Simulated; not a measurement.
# Ce2Sb2Os2, PBE: a self-consistent calculation at fixed positions

Program: an electronic-structure code (development build), plane waves with its own PAW datasets. The cell is a known structure type with other elements put in, then strained and with its atoms displaced. It was generated, and needn't be a real material.

## Input

Lengths are in Å, energies in eV and positions fractional. Keys for the starting density, mixing and convergence are left out.

```yaml
crystal:
  lattice:
    - [4.26933, -0.019793, -0.029405]
    - [-0.019793, 4.340628, -0.038582]
    - [-0.049089, -0.064408, 7.099647]
  atoms:
    - { symbol: Ce, position: [0.288259, 0.299628, 0.654552] }
    - { symbol: Ce, position: [0.691496, 0.785376, 0.367429] }
    - { symbol: Sb, position: [0.249509, 0.240099, 0.171719] }
    - { symbol: Sb, position: [0.751898, 0.708683, 0.829124] }
    - { symbol: Os, position: [0.712319, 0.246738, 0.996364] }
    - { symbol: Os, position: [0.212875, 0.7142, 0.033397] }
kpoints:
  mp_grid: { grid: [4, 4, 3], shift: [0.5, 0.0, 0.5] }
magnetization:
  spin_polarized: false
scf:
  occupations: { method: fermi_dirac }
  lower_state_search: "off"
hamiltonian:
  pseudopotentials: { kind: paw }
  xc: pbe
basis:
  ecutwfc: 420
```

## Result

- Free energy: -48887.3516 eV per cell, -8147.8919 eV per atom (its zero depends on the PAW datasets)
- Energy extrapolated to zero smearing: -48887.1226 eV per cell
- Valence electrons: 86
- k-points at the start of the run: 24
- Spin: not polarised

Electrons near each atom are the smooth valence density's integral over a sphere (radii in Å: Ce 1.40, Sb 1.40, Os 1.40). The spheres may overlap, only waves up to 11 Å⁻¹ are summed, and the values aren't ionic charges.

| Atom | Electrons |
|---|---|
| Ce 1 | 9.44 |
| Ce 2 | 9.40 |
| Sb 3 | 14.00 |
| Sb 4 | 13.79 |
| Os 5 | 15.37 |
| Os 6 | 15.38 |

Long-wave Fourier components of the smooth valence density, as its integral over the cell times exp(-iG·r), in electrons:

| h k l | d, Å | Re | Im |
|---|---|---|---|
| 0 0 1 | 7.098 | 28.9 | -1.85 |
| 0 1 0 | 4.340 | -5.35 | -0.48 |
| 1 0 0 | 4.269 | -4.25 | -0.29 |
| 0 1 -1 | 3.733 | 3.05 | 3.71 |
| 1 0 -1 | 3.681 | 13.8 | -0.14 |
| 0 1 1 | 3.673 | -9.09 | -6.35 |
| 1 0 1 | 3.636 | -9.19 | -0.32 |
| 0 0 2 | 3.549 | 6.32 | -3.41 |
| 1 -1 0 | 3.058 | 7.77 | -2.18 |
| 1 1 0 | 3.029 | -8.83 | 5.47 |
| 1 -1 1 | 2.811 | -10.4 | -2.71 |
| 1 1 -1 | 2.809 | 12.6 | 4.93 |
| 1 -1 -1 | 2.805 | -16.4 | -7.03 |
| 0 1 -2 | 2.772 | 16.8 | -0.33 |

This state isn't known to be the ground state.
